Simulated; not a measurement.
# Fe2I4CdN2Br2, a composed functional: a self-consistent calculation at fixed positions

Program: an electronic-structure code (development build), plane waves with its own PAW datasets. The cell is a stack of two films. It was generated, and needn't be a real material.

## Input

Lengths are in Å, energies in eV and positions fractional. Keys for the starting density, mixing and convergence are left out.

```yaml
crystal:
  lattice:
    - [4.163418, -0.010177, -0.015257]
    - [0.01594, -6.482398, -0.008708]
    - [-0.051103, 0.018623, 13.644325]
  atoms:
    - { symbol: Fe, position: [0.450975, 0.513256, 0.131477], spin: -4.0 }
    - { symbol: Fe, position: [0.950375, 0.516763, 0.399994], spin: 4.0 }
    - { symbol: I, position: [0.939949, 0.76919, 0.222827] }
    - { symbol: I, position: [0.442776, 0.765675, 0.490931] }
    - { symbol: I, position: [0.951801, 0.262729, 0.043475] }
    - { symbol: I, position: [0.459183, 0.259131, 0.311266] }
    - { symbol: Cd, position: [0.524112, 0.838965, 0.786507] }
    - { symbol: "N", position: [0.51953, 0.599048, 0.890173] }
    - { symbol: "N", position: [0.516948, 0.094433, 0.678793] }
    - { symbol: Br, position: [0.028412, 0.082661, 0.88559] }
    - { symbol: Br, position: [0.010997, 0.609692, 0.688224] }
kpoints:
  mp_grid: { grid: [4, 3, 2], shift: [0.0, 0.5, 0.0] }
magnetization:
  spin_polarized: true
scf:
  occupations: { method: fermi_dirac }
hamiltonian:
  pseudopotentials: { kind: paw }
  xc: { exchange: b88, correlation: lda }
basis:
  ecutwfc: 420
```

## Result

- Free energy: -54185.5573 eV per cell, -4925.9598 eV per atom (its zero depends on the PAW datasets)
- Energy extrapolated to zero smearing: -54185.4053 eV per cell
- Valence electrons: 144
- k-points at the start of the run: 14
- Spin: collinear
- Total spin moment of the cell: about 0.5 μB

Electrons near each atom are the smooth valence density's integral over a sphere (radii in Å: Fe 1.40, I 1.40, Cd 1.40, N 1.02, Br 1.40). The spheres may overlap, only waves up to 11 Å⁻¹ are summed, and the values aren't ionic charges. The spin moments are the program's own, from other spheres that don't overlap.

| Atom | Electrons | Spin moment, μB |
|---|---|---|
| Fe 1 | 14.90 | -3.21 |
| Fe 2 | 14.85 | 3.41 |
| I 3 | 15.11 | 0.01 |
| I 4 | 15.06 | 0.14 |
| I 5 | 15.12 | 0.03 |
| I 6 | 15.11 | 0.03 |
| Cd 7 | 18.78 | 0.00 |
| N 8 | 4.31 | 1.60 |
| N 9 | 4.23 | -1.81 |
| Br 10 | 6.12 | 0.05 |
| Br 11 | 6.02 | 0.03 |

Long-wave Fourier components of the smooth valence density, as its integral over the cell times exp(-iG·r), in electrons:

| h k l | d, Å | Re | Im |
|---|---|---|---|
| 0 0 1 | 13.644 | 2.49 | -20.4 |
| 0 0 2 | 6.822 | -15.8 | 9.30 |
| 0 1 0 | 6.482 | -17.8 | 19.0 |
| 0 1 -1 | 5.861 | 18.7 | -45.1 |
| 0 1 1 | 5.849 | -13.2 | 9.55 |
| 0 1 -2 | 4.705 | -10.1 | -18.7 |
| 0 1 2 | 4.693 | -11.9 | -8.98 |
| 0 0 3 | 4.548 | -11.4 | -23.9 |
| 1 0 0 | 4.163 | -15.4 | 3.02 |
| 1 0 -1 | 3.990 | 8.32 | 19.6 |
| 1 0 1 | 3.974 | 7.38 | -11.0 |
| 0 1 -3 | 3.728 | -2.31 | -60.1 |
| 0 1 3 | 3.718 | -2.55 | -29.3 |
| 1 0 -2 | 3.566 | 15.8 | -1.75 |

This state isn't known to be the ground state.
